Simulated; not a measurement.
# Cl12Ru4, r2SCAN: a self-consistent calculation at fixed positions

Program: an electronic-structure code (development build), plane waves with its own PAW datasets. The cell is a known structure type with other elements put in, at an estimated volume. It was generated, and needn't be a real material.

## Input

Lengths are in Å, energies in eV and positions fractional. Keys for the starting density, mixing and convergence are left out.

```yaml
crystal:
  lattice:
    - [-3.491435, 4.928198, 0.0]
    - [3.491435, 0.0, 10.459235]
    - [3.491435, 4.928198, 0.0]
  atoms:
    - { symbol: Cl, position: [0.2784, 0.0746, 0.4476] }
    - { symbol: Cl, position: [0.7962, 0.0746, 0.9778] }
    - { symbol: Cl, position: [0.9778, 0.4254, 0.7962] }
    - { symbol: Cl, position: [0.4476, 0.4254, 0.2784] }
    - { symbol: Cl, position: [0.7216, 0.9254, 0.5524] }
    - { symbol: Cl, position: [0.2038, 0.9254, 0.0222] }
    - { symbol: Cl, position: [0.0222, 0.5746, 0.2038] }
    - { symbol: Cl, position: [0.5524, 0.5746, 0.7216] }
    - { symbol: Ru, position: [0.04164, 0.08328, 0.20836] }
    - { symbol: Ru, position: [0.20836, 0.41672, 0.04164] }
    - { symbol: Ru, position: [0.95836, 0.91672, 0.79164] }
    - { symbol: Ru, position: [0.79164, 0.58328, 0.95836] }
    - { symbol: Cl, position: [0.3445, 0.25, 0.9055] }
    - { symbol: Cl, position: [0.9055, 0.25, 0.3445] }
    - { symbol: Cl, position: [0.6555, 0.75, 0.0945] }
    - { symbol: Cl, position: [0.0945, 0.75, 0.6555] }
kpoints:
  mp_grid: { grid: [4, 2, 4], shift: [0.5, 0.5, 0.5] }
magnetization:
  spin_polarized: false
scf:
  occupations: { method: fermi_dirac }
  lower_state_search: "off"
hamiltonian:
  pseudopotentials: { kind: paw }
  xc: r2scan
basis:
  ecutwfc: 500
```

## Result

- Free energy: -36576.8283 eV per cell, -2286.0518 eV per atom (its zero depends on the PAW datasets)
- Energy extrapolated to zero smearing: -36576.4891 eV per cell
- Valence electrons: 148
- k-points at the start of the run: 10
- Spin: not polarised

Electrons near each atom are the smooth valence density's integral over a sphere (radii in Å: Cl 1.28, Ru 1.40). The spheres may overlap, only waves up to 11 Å⁻¹ are summed, and the values aren't ionic charges.

| Atom | Electrons |
|---|---|
| Cl 1 | 6.26 |
| Cl 2 | 6.26 |
| Cl 3 | 6.26 |
| Cl 4 | 6.26 |
| Cl 5 | 6.26 |
| Cl 6 | 6.26 |
| Cl 7 | 6.26 |
| Cl 8 | 6.26 |
| Ru 9 | 15.18 |
| Ru 10 | 15.18 |
| Ru 11 | 15.18 |
| Ru 12 | 15.18 |
| Cl 13 | 6.30 |
| Cl 14 | 6.30 |
| Cl 15 | 6.30 |
| Cl 16 | 6.30 |

Long-wave Fourier components of the smooth valence density, as the integral over the cell of the density times exp(-iG·r), in electrons:

| h k l | d, Å | Re | Im |
|---|---|---|---|
| 0 0 1 | 5.498 | 37.6 | 0.00 |
| 0 1 1 | 5.498 | -37.6 | 0.00 |
| 1 0 0 | 5.498 | 37.6 | 0.00 |
| 1 -1 0 | 5.498 | 37.6 | 0.00 |
| 0 2 0 | 5.230 | 30.4 | 0.00 |
| 1 1 1 | 4.458 | -26.7 | 0.00 |
| 1 -1 1 | 4.458 | 26.7 | 0.00 |
| 0 1 -1 | 4.412 | 3.05 | 0.00 |
| 0 2 1 | 4.412 | -3.05 | 0.00 |
| 1 1 0 | 4.412 | -3.05 | 0.00 |
| 1 -2 0 | 4.412 | -3.05 | 0.00 |
| 0 2 -1 | 3.372 | 25.2 | 0.00 |
| 0 3 1 | 3.372 | -25.2 | 0.00 |
| 1 2 0 | 3.372 | 25.2 | 0.00 |

This state isn't known to be the ground state.
